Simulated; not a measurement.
# NaBiCs2Br6, BLYP: a self-consistent calculation at fixed positions

Program: an electronic-structure code (development build), plane waves with its own PAW datasets. The cell is a known structure type with other elements put in, at an estimated volume, with no exact symmetry. It was generated, and needn't be a real material.

## Input

Lengths are in Å, energies in eV and positions fractional. Keys for the starting density, mixing and convergence are left out.

```yaml
crystal:
  lattice:
    - [0.15279786, 5.92960788, 5.76877096]
    - [5.75267155, 0.15919563, 5.76237421]
    - [5.69459051, 5.86513008, 0.21727667]
  atoms:
    - { symbol: Na, position: [0.991089, 0.006486, 0.961486] }
    - { symbol: Bi, position: [0.46887, 0.508889, 0.551525] }
    - { symbol: Cs, position: [0.178726, 0.261777, 0.262764] }
    - { symbol: Cs, position: [0.773822, 0.715734, 0.749416] }
    - { symbol: Br, position: [0.733639, 0.267971, 0.274868] }
    - { symbol: Br, position: [0.234477, 0.760469, 0.233215] }
    - { symbol: Br, position: [0.256353, 0.788846, 0.725161] }
    - { symbol: Br, position: [0.726005, 0.274606, 0.787564] }
    - { symbol: Br, position: [0.255318, 0.221117, 0.76172] }
    - { symbol: Br, position: [0.707722, 0.750503, 0.250009] }
kpoints:
  mp_grid: { grid: [3, 3, 3], shift: [0.5, 0.0, 0.0] }
magnetization:
  spin_polarized: false
scf:
  occupations: { method: gaussian, width: 0.0154 }
  lower_state_search: "off"
hamiltonian:
  pseudopotentials: { kind: paw }
  xc: blyp
basis:
  ecutwfc: 420
```

## Result

- Free energy: -42075.3054 eV per cell, -4207.5305 eV per atom (its zero depends on the PAW datasets)
- Energy extrapolated to zero smearing: -42075.3054 eV per cell
- Valence electrons: 84
- k-points at the start of the run: 14
- Spin: not polarised

Electrons near each atom are the smooth valence density's integral over a sphere (radii in Å: Na 1.40, Bi 1.40, Cs 1.40, Br 1.40). The spheres may overlap, only waves up to 11 Å⁻¹ are summed, and the values aren't ionic charges.

| Atom | Electrons |
|---|---|
| Na 1 | 8.37 |
| Bi 2 | 12.62 |
| Cs 3 | 6.67 |
| Cs 4 | 6.66 |
| Br 5 | 6.08 |
| Br 6 | 6.05 |
| Br 7 | 6.17 |
| Br 8 | 6.10 |
| Br 9 | 6.10 |
| Br 10 | 6.10 |

Long-wave Fourier components of the smooth valence density, as its integral over the cell times exp(-iG·r), in electrons:

| h k l | d, Å | Re | Im |
|---|---|---|---|
| 1 1 1 | 6.792 | -5.18 | 3.61 |
| 1 0 0 | 6.551 | -3.13 | -1.66 |
| 0 1 0 | 6.549 | -5.04 | 0.20 |
| 0 0 1 | 6.455 | -3.95 | 5.59 |
| 1 0 1 | 5.814 | 18.4 | -0.01 |
| 1 1 0 | 5.651 | 18.8 | -4.66 |
| 0 1 1 | 5.644 | 17.4 | -2.54 |
| 2 1 1 | 4.133 | 17.2 | 1.13 |
| 1 1 2 | 4.081 | 16.4 | 3.38 |
| 1 2 1 | 4.069 | 17.6 | 0.78 |
| 1 -1 0 | 4.019 | 16.8 | 0.22 |
| 0 1 -1 | 3.976 | 16.8 | -0.58 |
| 1 0 -1 | 3.922 | 15.6 | 5.10 |
| 2 1 2 | 3.553 | -5.25 | 6.92 |

This state isn't known to be the ground state.
